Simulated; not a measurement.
# FeN2Cu, r2SCANh: a self-consistent calculation at fixed positions

Program: an electronic-structure code (development build), plane waves with its own PAW datasets. The cell is a known structure type with other elements put in, then strained and with its atoms displaced. It was generated, and needn't be a real material.

## Input

Lengths are in Å, energies in eV and positions fractional. Keys for the starting density, mixing and convergence are left out.

```yaml
crystal:
  lattice:
    - [1.551555, 2.687267, 0.000743]
    - [-1.553671, 2.688488, 0.001803]
    - [-1.554963, 0.899339, 5.875323]
  atoms:
    - { symbol: Fe, position: [0.484354, 0.02179, 0.50339], spin: 4.0 }
    - { symbol: "N", position: [0.076468, 0.795053, 0.331909] }
    - { symbol: "N", position: [0.873162, 0.230965, 0.685758] }
    - { symbol: Cu, position: [0.993664, 0.997969, 0.991515], spin: 1.0 }
kpoints:
  mp_grid: { grid: [4, 4, 2], shift: [0, 0, 0] }
magnetization:
  spin_polarized: true
scf:
  occupations: { method: fermi_dirac, width: 0.0206 }
hamiltonian:
  pseudopotentials: { kind: paw }
  xc: r2scanh
basis:
  ecutwfc: 500
```

## Result

The hybrid ran on the mesh above. Its free energy and density were then corrected to a 7×7×3 mesh, by adding the change that an r2SCAN run showed between the two meshes.

- Free energy: -11882.2684 eV per cell, -2970.5671 eV per atom (its zero depends on the PAW datasets)
- Valence electrons: 45
- k-points at the start of the run: 20
- Spin: collinear
- Total spin moment of the cell: about 3.1 μB

Electrons near each atom are the smooth valence density's integral over a sphere (radii in Å: Fe 1.40, N 1.02, Cu 1.40). The spheres may overlap, only waves up to 11 Å⁻¹ are summed, and the values aren't ionic charges. The spin moments are the program's own, from other spheres that don't overlap.

| Atom | Electrons | Spin moment, μB |
|---|---|---|
| Fe 1 | 15.76 | 3.31 |
| N 2 | 4.76 | -0.16 |
| N 3 | 4.84 | -0.21 |
| Cu 4 | 18.82 | -0.15 |

Long-wave Fourier components of the smooth valence density, as its integral over the cell times exp(-iG·r), in electrons:

| h k l | d, Å | Re | Im |
|---|---|---|---|
| 0 0 1 | 5.874 | -0.81 | 1.46 |
| 0 0 2 | 2.937 | 21.3 | 1.54 |
| 0 1 1 | 2.659 | 8.18 | 1.88 |
| 1 0 0 | 2.657 | 8.19 | 0.30 |
| 1 1 0 | 2.657 | 7.85 | 1.46 |
| 0 1 0 | 2.572 | 24.7 | -1.31 |
| 1 1 1 | 2.572 | 25.1 | 0.86 |
| 1 0 -1 | 2.571 | 24.6 | 1.25 |
| 0 1 2 | 2.297 | 17.3 | 0.71 |
| 1 0 1 | 2.295 | 17.4 | 1.44 |
| 1 1 -1 | 2.294 | 17.3 | -0.81 |
| 1 1 2 | 2.138 | -1.41 | 2.79 |
| 1 0 -2 | 2.138 | -0.94 | -3.21 |
| 0 1 -1 | 2.137 | -1.13 | 0.62 |

This state isn't known to be the ground state. A hybrid can settle in a wrong state on a partly filled d or f shell, so these values are doubtful.
